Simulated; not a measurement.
# Ca2Al2F10, LDA: a self-consistent calculation at fixed positions

Program: an electronic-structure code (development build), plane waves with its own PAW datasets. The cell is strained, with displaced atoms. It was generated, and needn't be a real material.

## Input

Lengths are in Å, energies in eV and positions fractional. Keys for the starting density, mixing and convergence are left out.

```yaml
crystal:
  lattice:
    - [4.351872, 3.203014, -0.057062]
    - [4.327354, -3.1692, 0.045649]
    - [3.107491, 0.120333, -6.76913]
  atoms:
    - { symbol: Ca, position: [0.533016, 0.440301, 0.756397] }
    - { symbol: Ca, position: [0.447719, 0.533965, 0.255541] }
    - { symbol: Al, position: [0.0028, 0.011261, 0.996398] }
    - { symbol: Al, position: [0.003965, 0.987641, 0.507008] }
    - { symbol: F, position: [0.931298, 0.057618, 0.741053] }
    - { symbol: F, position: [0.061349, 0.960047, 0.24241] }
    - { symbol: F, position: [0.732382, 0.299141, 0.026904] }
    - { symbol: F, position: [0.68635, 0.283676, 0.482185] }
    - { symbol: F, position: [0.25797, 0.711041, 0.970679] }
    - { symbol: F, position: [0.299484, 0.741571, 0.535808] }
    - { symbol: F, position: [0.763193, 0.784958, 0.104678] }
    - { symbol: F, position: [0.203694, 0.23954, 0.383903] }
    - { symbol: F, position: [0.240154, 0.211652, 0.883078] }
    - { symbol: F, position: [0.774145, 0.77168, 0.614711] }
kpoints:
  mp_grid: { grid: [4, 4, 3], shift: [0.5, 0.0, 0.5] }
magnetization:
  spin_polarized: false
scf:
  occupations: { method: gaussian, width: 0.0282 }
  lower_state_search: "off"
hamiltonian:
  pseudopotentials: { kind: paw }
  xc: lda
basis:
  ecutwfc: 420
```

## Result

- Free energy: -12532.9392 eV per cell, -895.2099 eV per atom (its zero depends on the PAW datasets)
- Energy extrapolated to zero smearing: -12532.9392 eV per cell
- Valence electrons: 96
- k-points at the start of the run: 24
- Spin: not polarised

Electrons near each atom are the smooth valence density's integral over a sphere (radii in Å: Ca 1.40, Al 1.40, F 0.96). The spheres may overlap, only waves up to 11 Å⁻¹ are summed, and the values aren't ionic charges.

| Atom | Electrons |
|---|---|
| Ca 1 | 8.64 |
| Ca 2 | 8.55 |
| Al 3 | 4.42 |
| Al 4 | 4.50 |
| F 5 | 6.78 |
| F 6 | 6.75 |
| F 7 | 6.75 |
| F 8 | 6.72 |
| F 9 | 6.75 |
| F 10 | 6.75 |
| F 11 | 6.73 |
| F 12 | 6.76 |
| F 13 | 6.79 |
| F 14 | 6.75 |

Long-wave Fourier components of the smooth valence density, as its integral over the cell times exp(-iG·r), in electrons:

| h k l | d, Å | Re | Im |
|---|---|---|---|
| 0 0 1 | 6.762 | 0.21 | 1.33 |
| 0 1 0 | 4.970 | -0.40 | -1.57 |
| 1 0 0 | 4.939 | -1.78 | -0.65 |
| 1 0 1 | 4.679 | -2.83 | -0.97 |
| 0 1 1 | 4.557 | 2.70 | 1.12 |
| 1 1 1 | 4.270 | -2.08 | 1.02 |
| 1 1 0 | 3.941 | 27.7 | 0.64 |
| 0 1 -1 | 3.614 | -3.40 | -0.31 |
| 1 0 -1 | 3.534 | 5.94 | 1.02 |
| 0 0 2 | 3.381 | 2.75 | -1.25 |
| 1 1 2 | 3.351 | 0.94 | -2.80 |
| 1 0 2 | 3.260 | 20.8 | 0.72 |
| 1 -1 0 | 3.185 | 21.3 | -0.55 |
| 0 1 2 | 3.170 | 19.7 | -0.15 |

This state isn't known to be the ground state.
